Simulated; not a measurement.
# Os2Tl4Se8, PBE: a self-consistent calculation at fixed positions

Program: an electronic-structure code (development build), plane waves with its own PAW datasets. The cell is a known structure type with other elements put in, then strained and with its atoms displaced. It was generated, and needn't be a real material.

## Input

Lengths are in Å, energies in eV and positions fractional. Keys for the starting density, mixing and convergence are left out.

```yaml
crystal:
  lattice:
    - [0.147827, 5.614873, 5.671746]
    - [5.603768, 0.134073, 5.6855]
    - [5.593567, 5.618425, 0.144275]
  atoms:
    - { symbol: Os, position: [0.12738, 0.123236, 0.119676] }
    - { symbol: Os, position: [0.863063, 0.90061, 0.872555] }
    - { symbol: Tl, position: [0.492631, 0.504343, 0.498433] }
    - { symbol: Tl, position: [0.981053, 0.48914, 0.513071] }
    - { symbol: Tl, position: [0.508112, 0.5029, 0.989083] }
    - { symbol: Tl, position: [0.503661, 0.006777, 0.483846] }
    - { symbol: Se, position: [0.245184, 0.264964, 0.264324] }
    - { symbol: Se, position: [0.263871, 0.735732, 0.760687] }
    - { symbol: Se, position: [0.270368, 0.258229, 0.727594] }
    - { symbol: Se, position: [0.747328, 0.267689, 0.742817] }
    - { symbol: Se, position: [0.721506, 0.248608, 0.274804] }
    - { symbol: Se, position: [0.75381, 0.733554, 0.730486] }
    - { symbol: Se, position: [0.251856, 0.725927, 0.266256] }
    - { symbol: Se, position: [0.750823, 0.744671, 0.273836] }
kpoints:
  mp_grid: { grid: [3, 3, 3], shift: [0.0, 0.5, 0.0] }
magnetization:
  spin_polarized: false
scf:
  occupations: { method: fermi_dirac }
  lower_state_search: "off"
hamiltonian:
  pseudopotentials: { kind: paw }
  xc: pbe
basis:
  ecutwfc: 420
```

## Result

- Free energy: -112291.8044 eV per cell, -8020.8432 eV per atom (its zero depends on the PAW datasets)
- Energy extrapolated to zero smearing: -112291.6149 eV per cell
- Valence electrons: 212
- k-points at the start of the run: 14
- Spin: not polarised

Electrons near each atom are the smooth valence density's integral over a sphere (radii in Å: Os 1.40, Tl 1.40, Se 1.40). The spheres may overlap, only waves up to 11 Å⁻¹ are summed, and the values aren't ionic charges.

| Atom | Electrons |
|---|---|
| Os 1 | 14.51 |
| Os 2 | 14.59 |
| Tl 3 | 11.45 |
| Tl 4 | 11.54 |
| Tl 5 | 11.43 |
| Tl 6 | 11.46 |
| Se 7 | 15.06 |
| Se 8 | 15.05 |
| Se 9 | 15.09 |
| Se 10 | 15.28 |
| Se 11 | 15.09 |
| Se 12 | 15.07 |
| Se 13 | 15.06 |
| Se 14 | 15.12 |

Long-wave Fourier components of the smooth valence density, as its integral over the cell times exp(-iG·r), in electrons:

| h k l | d, Å | Re | Im |
|---|---|---|---|
| 1 1 1 | 6.584 | 12.3 | 1.60 |
| 0 1 0 | 6.376 | -9.72 | -2.40 |
| 0 0 1 | 6.362 | -12.7 | 1.09 |
| 1 0 0 | 6.354 | -8.47 | 2.08 |
| 1 1 0 | 5.604 | 1.15 | 3.35 |
| 1 0 1 | 5.547 | -1.10 | -2.85 |
| 0 1 1 | 5.522 | 3.07 | -1.05 |
| 1 2 1 | 3.989 | -23.4 | 3.27 |
| 2 1 1 | 3.988 | -23.3 | 7.94 |
| 1 1 2 | 3.962 | -23.8 | 2.41 |
| 0 1 -1 | 3.898 | 22.9 | 3.35 |
| 1 0 -1 | 3.879 | 23.4 | -3.22 |
| 1 -1 0 | 3.867 | 22.3 | 1.12 |
| 2 2 1 | 3.428 | -28.3 | -1.96 |

This state isn't known to be the ground state.
